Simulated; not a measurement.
# PtMn3O, PBE0: a self-consistent calculation at fixed positions

Program: an electronic-structure code (development build), plane waves with its own PAW datasets. The cell is a known structure type with other elements put in, at an estimated volume. It was generated, and needn't be a real material.

## Input

Lengths are in Å, energies in eV and positions fractional. Keys for the starting density, mixing and convergence are left out.

```yaml
crystal:
  lattice:
    - [3.96959, 0.0, 0.0]
    - [0.0, 3.96959, 0.0]
    - [0.0, 0.0, 3.96959]
  atoms:
    - { symbol: Pt, position: [0.0, 0.0, 0.0] }
    - { symbol: Mn, position: [0.0, 0.5, 0.5], spin: 4.5 }
    - { symbol: Mn, position: [0.5, 0.0, 0.5], spin: 4.5 }
    - { symbol: Mn, position: [0.5, 0.5, 0.0], spin: -4.5 }
    - { symbol: O, position: [0.5, 0.5, 0.5] }
kpoints:
  mp_grid: { grid: [3, 3, 3], shift: [0, 0, 0] }
magnetization:
  spin_polarized: true
scf:
  occupations: { method: fermi_dirac }
hamiltonian:
  pseudopotentials: { kind: paw }
  xc: pbe0
basis:
  ecutwfc: 420
```

## Result

The hybrid ran on the mesh above. Its free energy and density were then corrected to a 5×5×5 mesh, by adding the change that a PBE run showed between the two meshes.

- Free energy: -24785.8436 eV per cell, -4957.1687 eV per atom (its zero depends on the PAW datasets)
- Valence electrons: 69
- k-points at the start of the run: 6
- Spin: collinear
- Total spin moment of the cell: about 4.5 μB

Electrons near each atom are the smooth valence density's integral over a sphere (radii in Å: Pt 1.40, Mn 1.40, O 0.95). The spheres may overlap, only waves up to 11 Å⁻¹ are summed, and the values aren't ionic charges. The spin moments are the program's own, from other spheres that don't overlap.

| Atom | Electrons | Spin moment, μB |
|---|---|---|
| Pt 1 | 17.15 | 0.05 |
| Mn 2 | 14.62 | 3.69 |
| Mn 3 | 14.62 | 3.69 |
| Mn 4 | 14.61 | -3.67 |
| O 5 | 5.94 | 0.06 |

Long-wave Fourier components of the smooth valence density, as its integral over the cell times exp(-iG·r), in electrons:

| h k l | d, Å | Re | Im |
|---|---|---|---|
| 0 0 1 | 3.970 | -3.43 | 0.00 |
| 0 1 0 | 3.970 | -3.38 | 0.00 |
| 1 0 0 | 3.970 | -3.38 | 0.00 |
| 0 1 1 | 2.807 | 4.45 | 0.00 |
| 0 1 -1 | 2.807 | 4.45 | 0.00 |
| 1 0 1 | 2.807 | 4.45 | 0.00 |
| 1 0 -1 | 2.807 | 4.45 | 0.00 |
| 1 1 0 | 2.807 | 4.44 | 0.00 |
| 1 -1 0 | 2.807 | 4.44 | 0.00 |
| 1 1 1 | 2.292 | 29.9 | 0.00 |
| 1 1 -1 | 2.292 | 29.9 | 0.00 |
| 1 -1 1 | 2.292 | 29.9 | 0.00 |
| 1 -1 -1 | 2.292 | 29.9 | 0.00 |
| 0 0 2 | 1.985 | 31.7 | 0.00 |

This state isn't known to be the ground state.
